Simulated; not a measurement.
# Pd4Br2La4, r2SCAN with spin-orbit coupling: a self-consistent calculation at fixed positions

Program: an electronic-structure code (development build), plane waves with its own PAW datasets. The cell is a known structure type with other elements put in, at an estimated volume. It was generated, and needn't be a real material.

## Input

Lengths are in Å, energies in eV and positions fractional. Keys for the starting density, mixing and convergence are left out.

```yaml
crystal:
  lattice:
    - [7.851394, 0.0, 0.0]
    - [0.0, 7.851394, 0.0]
    - [0.0, 0.0, 3.884372]
  atoms:
    - { symbol: Pd, position: [0.3767, 0.8767, 0.0] }
    - { symbol: Pd, position: [0.1233, 0.3767, 0.0] }
    - { symbol: Pd, position: [0.6233, 0.1233, 0.0] }
    - { symbol: Pd, position: [0.8767, 0.6233, 0.0] }
    - { symbol: Br, position: [0.0, 0.0, 0.0] }
    - { symbol: Br, position: [0.5, 0.5, 0.0] }
    - { symbol: La, position: [0.1778, 0.6778, 0.5] }
    - { symbol: La, position: [0.3222, 0.1778, 0.5] }
    - { symbol: La, position: [0.8222, 0.3222, 0.5] }
    - { symbol: La, position: [0.6778, 0.8222, 0.5] }
kpoints:
  mp_grid: { grid: [3, 3, 5], shift: [0.5, 0.5, 0.0] }
magnetization:
  noncollinear: true
  spin_orbit: true
scf:
  occupations: { method: gaussian, width: 0.0718 }
hamiltonian:
  pseudopotentials: { kind: paw_fr }
  xc: r2scan
basis:
  ecutwfc: 500
```

## Result

- Free energy: -58504.9662 eV per cell, -5850.4966 eV per atom (its zero depends on the PAW datasets)
- Energy extrapolated to zero smearing: -58504.9566 eV per cell
- Valence electrons: 130
- k-points at the start of the run: 9
- Spin: spinor wavefunctions, with every site's spin moment under 0.01 μB

Electrons near each atom are the smooth valence density's integral over a sphere (radii in Å: Pd 1.40, Br 1.40, La 1.40). The spheres may overlap, only waves up to 11 Å⁻¹ are summed, and the values aren't ionic charges.

| Atom | Electrons |
|---|---|
| Pd 1 | 17.44 |
| Pd 2 | 17.44 |
| Pd 3 | 17.44 |
| Pd 4 | 17.44 |
| Br 5 | 6.10 |
| Br 6 | 6.10 |
| La 7 | 8.25 |
| La 8 | 8.25 |
| La 9 | 8.25 |
| La 10 | 8.25 |

Long-wave Fourier components of the smooth valence density, as its integral over the cell times exp(-iG·r), in electrons:

| h k l | d, Å | Re | Im |
|---|---|---|---|
| 1 1 0 | 5.552 | -27.8 | 0.00 |
| 1 -1 0 | 5.552 | -27.8 | 0.00 |
| 0 2 0 | 3.926 | -4.85 | 0.00 |
| 2 0 0 | 3.926 | -4.85 | 0.00 |
| 0 0 1 | 3.884 | 40.7 | 0.00 |
| 1 2 0 | 3.511 | 22.4 | 0.00 |
| 1 -2 0 | 3.511 | -22.4 | 0.00 |
| 2 1 0 | 3.511 | -22.4 | 0.00 |
| 2 -1 0 | 3.511 | 22.4 | 0.00 |
| 1 1 1 | 3.183 | -15.1 | 0.00 |
| 1 1 -1 | 3.183 | -15.1 | 0.00 |
| 1 -1 1 | 3.183 | -15.1 | 0.00 |
| 1 -1 -1 | 3.183 | -15.1 | 0.00 |
| 2 2 0 | 2.776 | 10.4 | 0.00 |

This state isn't known to be the ground state.
